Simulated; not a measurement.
# Pr2Ti2S2O5, PBEsol: a self-consistent calculation at fixed positions

Program: an electronic-structure code (development build), plane waves with its own PAW datasets. The cell is strained, with displaced atoms. It was generated, and needn't be a real material.

## Input

Lengths are in Å, energies in eV and positions fractional. Keys for the starting density, mixing and convergence are left out.

```yaml
crystal:
  lattice:
    - [-0.005883, 3.836128, 0.012441]
    - [3.824768, -0.005883, 0.008798]
    - [1.883265, 1.878104, -11.286]
  atoms:
    - { symbol: Pr, position: [0.33321, 0.349178, 0.334614] }
    - { symbol: Pr, position: [0.663399, 0.66402, 0.669186] }
    - { symbol: Ti, position: [0.083356, 0.076635, 0.844322] }
    - { symbol: Ti, position: [0.924472, 0.926863, 0.158467] }
    - { symbol: S, position: [0.189018, 0.198797, 0.591861] }
    - { symbol: S, position: [0.792136, 0.780372, 0.405645] }
    - { symbol: O, position: [0.595367, 0.099791, 0.806119] }
    - { symbol: O, position: [0.094975, 0.597784, 0.804094] }
    - { symbol: O, position: [0.403469, 0.898256, 0.194894] }
    - { symbol: O, position: [0.913986, 0.396156, 0.192967] }
    - { symbol: O, position: [0.010033, 0.001684, 0.997619] }
kpoints:
  mp_grid: { grid: [5, 5, 2], shift: [0.0, 0.5, 0.5] }
magnetization:
  spin_polarized: false
scf:
  occupations: { method: gaussian, width: 0.0259 }
  lower_state_search: "off"
hamiltonian:
  pseudopotentials: { kind: paw }
  xc: pbesol
basis:
  ecutwfc: 420
```

## Result

- Free energy: -23222.9000 eV per cell, -2111.1727 eV per atom (its zero depends on the PAW datasets)
- Energy extrapolated to zero smearing: -23222.8882 eV per cell
- Valence electrons: 92
- k-points at the start of the run: 25
- Spin: not polarised

Electrons near each atom are the smooth valence density's integral over a sphere (radii in Å: Pr 1.40, Ti 1.40, S 1.32, O 0.95). The spheres may overlap, only waves up to 11 Å⁻¹ are summed, and the values aren't ionic charges.

| Atom | Electrons |
|---|---|
| Pr 1 | 10.49 |
| Pr 2 | 10.48 |
| Ti 3 | 12.20 |
| Ti 4 | 12.02 |
| S 5 | 5.43 |
| S 6 | 5.45 |
| O 7 | 5.72 |
| O 8 | 5.72 |
| O 9 | 5.71 |
| O 10 | 5.72 |
| O 11 | 5.77 |

Long-wave Fourier components of the smooth valence density, as its integral over the cell times exp(-iG·r), in electrons:

| h k l | d, Å | Re | Im |
|---|---|---|---|
| 0 0 1 | 11.296 | 5.08 | 0.07 |
| 0 0 2 | 5.648 | -25.5 | 0.50 |
| 1 0 0 | 3.786 | 14.7 | -0.91 |
| 1 0 1 | 3.778 | 14.2 | -0.75 |
| 0 1 0 | 3.774 | 13.7 | 0.12 |
| 0 1 1 | 3.768 | 15.3 | 0.06 |
| 0 0 3 | 3.765 | -12.7 | 0.02 |
| 1 0 -1 | 3.427 | 14.5 | -0.28 |
| 0 1 -1 | 3.417 | 14.9 | -0.82 |
| 1 0 2 | 3.409 | 14.3 | -0.74 |
| 0 1 2 | 3.404 | 13.8 | -1.13 |
| 1 0 -2 | 2.934 | -6.77 | 0.20 |
| 0 1 -2 | 2.926 | -6.12 | -0.02 |
| 1 0 3 | 2.915 | -6.89 | 1.02 |

This state isn't known to be the ground state.
